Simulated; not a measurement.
# Cu4Ga4O8, r2SCAN: a self-consistent calculation at fixed positions

Program: an electronic-structure code (development build), plane waves with its own PAW datasets. The cell is strained, with displaced atoms. It was generated, and needn't be a real material.

## Input

Lengths are in Å, energies in eV and positions fractional. Keys for the starting density, mixing and convergence are left out.

```yaml
crystal:
  lattice:
    - [5.589193, -0.102939, -0.026781]
    - [-0.124622, 6.757063, 0.102377]
    - [-0.025869, 0.081686, 5.584613]
  atoms:
    - { symbol: Cu, position: [0.450477, 0.136409, 0.518523] }
    - { symbol: Cu, position: [0.529159, 0.894956, 0.023562] }
    - { symbol: Cu, position: [0.040474, 0.621008, 0.00953] }
    - { symbol: Cu, position: [0.96465, 0.353282, 0.532728] }
    - { symbol: Ga, position: [0.085208, 0.102358, 0.029149] }
    - { symbol: Ga, position: [0.932959, 0.880447, 0.493649] }
    - { symbol: Ga, position: [0.404516, 0.581412, 0.468936] }
    - { symbol: Ga, position: [0.603281, 0.3795, 0.972214] }
    - { symbol: O, position: [0.420216, 0.149531, 0.920809] }
    - { symbol: O, position: [0.59483, 0.864926, 0.433963] }
    - { symbol: O, position: [0.131522, 0.617194, 0.415193] }
    - { symbol: O, position: [0.901639, 0.413503, 0.948341] }
    - { symbol: O, position: [0.463526, 0.619001, 0.849725] }
    - { symbol: O, position: [0.514661, 0.411382, 0.35141] }
    - { symbol: O, position: [0.014036, 0.087936, 0.332972] }
    - { symbol: O, position: [0.959414, 0.890319, 0.86975] }
kpoints:
  mp_grid: { grid: [3, 3, 3], shift: [0.0, 0.0, 0.0] }
magnetization:
  spin_polarized: false
scf:
  occupations: { method: fermi_dirac }
  lower_state_search: "off"
hamiltonian:
  pseudopotentials: { kind: paw }
  xc: r2scan
basis:
  ecutwfc: 500
```

## Result

- Free energy: -46227.0833 eV per cell, -2889.1927 eV per atom (its zero depends on the PAW datasets)
- Energy extrapolated to zero smearing: -46227.0464 eV per cell
- Valence electrons: 176
- k-points at the start of the run: 14
- Spin: not polarised

Electrons near each atom are the smooth valence density's integral over a sphere (radii in Å: Cu 1.40, Ga 1.40, O 0.95). The spheres may overlap, only waves up to 11 Å⁻¹ are summed, and the values aren't ionic charges.

| Atom | Electrons |
|---|---|
| Cu 1 | 18.33 |
| Cu 2 | 18.42 |
| Cu 3 | 19.37 |
| Cu 4 | 18.23 |
| Ga 5 | 12.86 |
| Ga 6 | 12.79 |
| Ga 7 | 14.85 |
| Ga 8 | 13.19 |
| O 9 | 5.72 |
| O 10 | 5.64 |
| O 11 | 5.87 |
| O 12 | 5.93 |
| O 13 | 5.62 |
| O 14 | 5.98 |
| O 15 | 5.88 |
| O 16 | 5.68 |

Long-wave Fourier components of the smooth valence density, as the integral over the cell of the density times exp(-iG·r), in electrons:

| h k l | d, Å | Re | Im |
|---|---|---|---|
| 0 1 0 | 6.751 | -0.56 | -3.64 |
| 1 0 0 | 5.586 | 0.44 | -3.63 |
| 0 0 1 | 5.583 | 1.36 | -2.09 |
| 1 -1 0 | 4.384 | -13.0 | -1.89 |
| 0 1 1 | 4.366 | 5.50 | 12.5 |
| 0 1 -1 | 4.241 | -2.27 | 18.8 |
| 1 1 0 | 4.229 | -10.8 | 4.21 |
| 1 0 -1 | 3.966 | 4.64 | 4.64 |
| 1 0 1 | 3.932 | -2.17 | 3.61 |
| 1 -1 -1 | 3.492 | -15.2 | -9.11 |
| 1 -1 1 | 3.405 | -2.08 | -17.0 |
| 1 1 1 | 3.390 | -2.66 | -13.0 |
| 0 2 0 | 3.376 | 13.3 | 0.47 |
| 1 1 -1 | 3.352 | -5.01 | -5.97 |

This state isn't known to be the ground state.
